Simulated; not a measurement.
# Al16N15C, r2SCAN: a self-consistent calculation at fixed positions

Program: an electronic-structure code (development build), plane waves with its own PAW datasets. The cell is a slab in vacuum. It was generated, and needn't be a real material.

## Input

Lengths are in Å, energies in eV and positions fractional. Keys for the starting density, mixing and convergence are left out.

```yaml
crystal:
  lattice:
    - [12.47392186, 0.0, 0.0]
    - [-6.23696093, 10.80273322, 0.0]
    - [0.0, 0.0, 12.0]
  atoms:
    - { symbol: Al, position: [0.0, 0.0, 0.5] }
    - { symbol: Al, position: [0.0, 0.25, 0.5] }
    - { symbol: Al, position: [0.0, 0.5, 0.5] }
    - { symbol: Al, position: [0.0, 0.75, 0.5] }
    - { symbol: Al, position: [0.25, 0.0, 0.5] }
    - { symbol: Al, position: [0.25, 0.25, 0.5] }
    - { symbol: Al, position: [0.25, 0.5, 0.5] }
    - { symbol: Al, position: [0.25, 0.75, 0.5] }
    - { symbol: Al, position: [0.5, 0.0, 0.5] }
    - { symbol: Al, position: [0.5, 0.25, 0.5] }
    - { symbol: Al, position: [0.5, 0.5, 0.5] }
    - { symbol: Al, position: [0.5, 0.75, 0.5] }
    - { symbol: Al, position: [0.75, 0.0, 0.5] }
    - { symbol: Al, position: [0.75, 0.25, 0.5] }
    - { symbol: Al, position: [0.75, 0.5, 0.5] }
    - { symbol: Al, position: [0.75, 0.75, 0.5] }
    - { symbol: "N", position: [0.083333333, 0.166666667, 0.5] }
    - { symbol: "N", position: [0.083333333, 0.416666667, 0.5] }
    - { symbol: "N", position: [0.083333333, 0.666666667, 0.5] }
    - { symbol: "N", position: [0.083333333, 0.916666667, 0.5] }
    - { symbol: "N", position: [0.333333333, 0.166666667, 0.5] }
    - { symbol: "N", position: [0.333333333, 0.416666667, 0.5] }
    - { symbol: "N", position: [0.333333333, 0.666666667, 0.5] }
    - { symbol: "N", position: [0.333333333, 0.916666667, 0.5] }
    - { symbol: "N", position: [0.583333333, 0.166666667, 0.5] }
    - { symbol: "N", position: [0.583333333, 0.416666667, 0.5] }
    - { symbol: "N", position: [0.583333333, 0.666666667, 0.5] }
    - { symbol: "N", position: [0.583333333, 0.916666667, 0.5] }
    - { symbol: "N", position: [0.833333333, 0.166666667, 0.5] }
    - { symbol: "N", position: [0.833333333, 0.416666667, 0.5] }
    - { symbol: "N", position: [0.833333333, 0.666666667, 0.5] }
    - { symbol: C, position: [0.833333333, 0.916666667, 0.5], spin: 1.0 }
kpoints:
  mp_grid: { grid: [2, 2, 1], shift: [0.0, 0.0, 0.0] }
magnetization:
  spin_polarized: true
scf:
  occupations: { method: gaussian, width: 0.0285 }
hamiltonian:
  pseudopotentials: { kind: paw }
  xc: r2scan
basis:
  ecutwfc: 500
```

## Result

- Free energy: -14698.9914 eV per cell, -459.3435 eV per atom (its zero depends on the PAW datasets)
- Energy extrapolated to zero smearing: -14698.9914 eV per cell
- Valence electrons: 127
- k-points at the start of the run: 2
- Spin: collinear
- Total spin moment of the cell: about 1.0 μB

Electrons near each atom are the smooth valence density's integral over a sphere (radii in Å: Al 1.40, N 1.02, C 1.06). The spheres may overlap, only waves up to 11 Å⁻¹ are summed, and the values aren't ionic charges. The spin moments are the program's own, from other spheres that don't overlap.

| Atom | Electrons | Spin moment, μB |
|---|---|---|
| Al 1 | 3.43 | 0.00 |
| Al 2 | 3.41 | 0.00 |
| Al 3 | 3.41 | 0.00 |
| Al 4 | 3.41 | 0.00 |
| Al 5 | 3.41 | 0.00 |
| Al 6 | 3.41 | 0.00 |
| Al 7 | 3.41 | 0.00 |
| Al 8 | 3.41 | 0.00 |
| Al 9 | 3.41 | 0.00 |
| Al 10 | 3.41 | 0.00 |
| Al 11 | 3.41 | 0.00 |
| Al 12 | 3.41 | 0.00 |
| Al 13 | 3.43 | 0.00 |
| Al 14 | 3.41 | 0.00 |
| Al 15 | 3.41 | 0.00 |
| Al 16 | 3.43 | 0.00 |
| N 17 | 5.15 | 0.01 |
| N 18 | 5.15 | 0.00 |
| N 19 | 5.15 | 0.00 |
| N 20 | 5.15 | 0.01 |
| N 21 | 5.15 | 0.00 |
| N 22 | 5.15 | 0.00 |
| N 23 | 5.15 | 0.00 |
| N 24 | 5.15 | 0.00 |
| N 25 | 5.15 | 0.00 |
| N 26 | 5.15 | 0.00 |
| N 27 | 5.15 | 0.01 |
| N 28 | 5.15 | 0.01 |
| N 29 | 5.15 | 0.01 |
| N 30 | 5.15 | 0.00 |
| N 31 | 5.15 | 0.01 |
| C 32 | 4.09 | 0.33 |

Long-wave Fourier components of the smooth valence density, as its integral over the cell times exp(-iG·r), in electrons:

| h k l | d, Å | Re | Im |
|---|---|---|---|
| 0 0 1 | 12.000 | -121 | 0.00 |
| 0 1 0 | 10.803 | -0.90 | -0.52 |
| 1 0 0 | 10.803 | -0.52 | -0.90 |
| 1 -1 0 | 10.803 | -0.90 | -0.52 |
| 0 1 1 | 8.029 | 0.88 | 0.51 |
| 0 1 -1 | 8.029 | 0.88 | 0.51 |
| 1 0 1 | 8.029 | 0.51 | 0.88 |
| 1 0 -1 | 8.029 | 0.51 | 0.88 |
| 1 -1 1 | 8.029 | 0.88 | 0.51 |
| 1 -1 -1 | 8.029 | 0.88 | 0.51 |
| 1 1 0 | 6.237 | 0.00 | -1.08 |
| 1 -2 0 | 6.237 | -1.08 | 0.00 |
| 2 -1 0 | 6.237 | 0.00 | -1.08 |
| 0 0 2 | 6.000 | 105 | 0.00 |

This state isn't known to be the ground state.
